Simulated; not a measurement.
# Nb5Sr2O9, PBEsol: a self-consistent calculation at fixed positions

Program: an electronic-structure code (development build), plane waves with its own PAW datasets. The cell is a slab in vacuum. It was generated, and needn't be a real material.

## Input

Lengths are in Å, energies in eV and positions fractional. Keys for the starting density, mixing and convergence are left out.

```yaml
crystal:
  lattice:
    - [4.095776, 0.0, 0.0]
    - [0.395136, -4.20136, 0.0]
    - [0.0, 0.0, 24.42668092]
  atoms:
    - { symbol: Nb, position: [0.292883, 0.020821, 0.62240672] }
    - { symbol: Nb, position: [0.791735, 0.521007, 0.62229321] }
    - { symbol: Nb, position: [0.335299, 0.518922, 0.53929815] }
    - { symbol: Nb, position: [0.246284, 0.529495, 0.70452987] }
    - { symbol: Nb, position: [0.414396, 0.506473, 0.37255262] }
    - { symbol: Sr, position: [0.885435, 0.007487, 0.4576853] }
    - { symbol: Sr, position: [0.974036, 0.006731, 0.28930241] }
    - { symbol: O, position: [0.79341, 0.023155, 0.62017469] }
    - { symbol: O, position: [0.337844, 0.01778, 0.53449857] }
    - { symbol: O, position: [0.837813, 0.515162, 0.5333695] }
    - { symbol: O, position: [0.245942, 0.026132, 0.70888243] }
    - { symbol: O, position: [0.721891, 0.535157, 0.71069759] }
    - { symbol: O, position: [0.386841, 0.516238, 0.45133977] }
    - { symbol: O, position: [0.48739, 0.496714, 0.29391314] }
    - { symbol: O, position: [0.433131, 0.008919, 0.37325177] }
    - { symbol: O, position: [0.93395, 0.506115, 0.37402323] }
kpoints:
  mp_grid: { grid: [5, 4, 1], shift: [0.0, 0.0, 0.0] }
magnetization:
  spin_polarized: false
scf:
  occupations: { method: fermi_dirac }
hamiltonian:
  pseudopotentials: { kind: paw }
  xc: pbesol
basis:
  ecutwfc: 420
```

## Result

- Free energy: -34524.4231 eV per cell, -2157.7764 eV per atom (its zero depends on the PAW datasets)
- Energy extrapolated to zero smearing: -34524.3484 eV per cell
- Valence electrons: 139
- k-points at the start of the run: 11
- Spin: not polarised

Electrons near each atom are the smooth valence density's integral over a sphere (radii in Å: Nb 1.40, Sr 1.40, O 0.95). The spheres may overlap, only waves up to 11 Å⁻¹ are summed, and the values aren't ionic charges.

| Atom | Electrons |
|---|---|
| Nb 1 | 11.83 |
| Nb 2 | 11.75 |
| Nb 3 | 11.75 |
| Nb 4 | 11.63 |
| Nb 5 | 11.99 |
| Sr 6 | 7.99 |
| Sr 7 | 7.93 |
| O 8 | 5.81 |
| O 9 | 5.71 |
| O 10 | 5.74 |
| O 11 | 5.67 |
| O 12 | 5.70 |
| O 13 | 5.72 |
| O 14 | 5.62 |
| O 15 | 5.66 |
| O 16 | 5.70 |

Long-wave Fourier components of the smooth valence density, as its integral over the cell times exp(-iG·r), in electrons:

| h k l | d, Å | Re | Im |
|---|---|---|---|
| 0 0 1 | 24.427 | -90.1 | 14.1 |
| 0 0 2 | 12.213 | 1.17 | -14.0 |
| 0 0 3 | 8.142 | 36.0 | 4.17 |
| 0 0 4 | 6.107 | -13.0 | -0.77 |
| 0 0 5 | 4.885 | -9.30 | 7.23 |
| 0 1 0 | 4.201 | -19.6 | 2.33 |
| 0 1 1 | 4.141 | 10.7 | -2.96 |
| 0 1 -1 | 4.141 | 14.1 | 0.40 |
| 1 0 0 | 4.078 | -9.84 | -14.9 |
| 0 0 6 | 4.071 | 1.54 | -11.1 |
| 1 0 1 | 4.022 | 12.3 | 12.5 |
| 1 0 -1 | 4.022 | 3.50 | 4.98 |
| 0 1 2 | 3.973 | 0.68 | -4.69 |
| 0 1 -2 | 3.973 | -0.35 | 4.14 |

This state isn't known to be the ground state.
